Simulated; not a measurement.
# Sr2Cd2Sb2Br2, RPBE with spin-orbit coupling: a self-consistent calculation at fixed positions

Program: an electronic-structure code (development build), plane waves with its own PAW datasets. The cell is a known structure type with other elements put in, at an estimated volume. It was generated, and needn't be a real material.

## Input

Lengths are in Å, energies in eV and positions fractional. Keys for the starting density, mixing and convergence are left out.

```yaml
crystal:
  lattice:
    - [4.853536, 0.0, 0.0]
    - [0.0, 4.853536, 0.0]
    - [0.0, 0.0, 10.323516]
  atoms:
    - { symbol: Sr, position: [0.25, 0.25, 0.35865] }
    - { symbol: Sr, position: [0.75, 0.75, 0.64135] }
    - { symbol: Cd, position: [0.25, 0.75, 0.0] }
    - { symbol: Cd, position: [0.75, 0.25, 0.0] }
    - { symbol: Sb, position: [0.25, 0.25, 0.81486] }
    - { symbol: Sb, position: [0.75, 0.75, 0.18514] }
    - { symbol: Br, position: [0.25, 0.75, 0.5] }
    - { symbol: Br, position: [0.75, 0.25, 0.5] }
kpoints:
  mp_grid: { grid: [4, 4, 2], shift: [0.5, 0.5, 0.0] }
magnetization:
  noncollinear: true
  spin_orbit: true
scf:
  occupations: { method: fermi_dirac }
hamiltonian:
  pseudopotentials: { kind: paw_fr }
  xc: rpbe
basis:
  ecutwfc: 420
```

## Result

- Free energy: -42211.6615 eV per cell, -5276.4577 eV per atom (its zero depends on the PAW datasets)
- Energy extrapolated to zero smearing: -42211.6611 eV per cell
- Valence electrons: 104
- k-points at the start of the run: 6
- Spin: spinor wavefunctions, with every site's spin moment under 0.01 μB

Electrons near each atom are the smooth valence density's integral over a sphere (radii in Å: Sr 1.40, Cd 1.40, Sb 1.40, Br 1.40). The spheres may overlap, only waves up to 11 Å⁻¹ are summed, and the values aren't ionic charges.

| Atom | Electrons |
|---|---|
| Sr 1 | 8.09 |
| Sr 2 | 8.09 |
| Cd 3 | 18.59 |
| Cd 4 | 18.59 |
| Sb 5 | 13.07 |
| Sb 6 | 13.07 |
| Br 7 | 6.31 |
| Br 8 | 6.31 |

Long-wave Fourier components of the smooth valence density, as its integral over the cell times exp(-iG·r), in electrons:

| h k l | d, Å | Re | Im |
|---|---|---|---|
| 0 0 1 | 10.323 | 25.3 | 0.00 |
| 0 0 2 | 5.162 | 25.0 | 0.00 |
| 0 1 1 | 4.392 | 11.1 | 0.00 |
| 0 1 -1 | 4.392 | -11.1 | 0.00 |
| 1 0 1 | 4.392 | 11.1 | 0.00 |
| 1 0 -1 | 4.392 | -11.1 | 0.00 |
| 0 1 2 | 3.536 | 25.4 | 0.00 |
| 0 1 -2 | 3.536 | -25.4 | 0.00 |
| 1 0 2 | 3.536 | 25.4 | 0.00 |
| 1 0 -2 | 3.536 | -25.4 | 0.00 |
| 0 0 3 | 3.441 | 12.9 | 0.00 |
| 1 1 0 | 3.432 | 6.08 | 0.00 |
| 1 -1 0 | 3.432 | -6.08 | 0.00 |
| 1 1 1 | 3.257 | 20.5 | 0.00 |

This state isn't known to be the ground state.
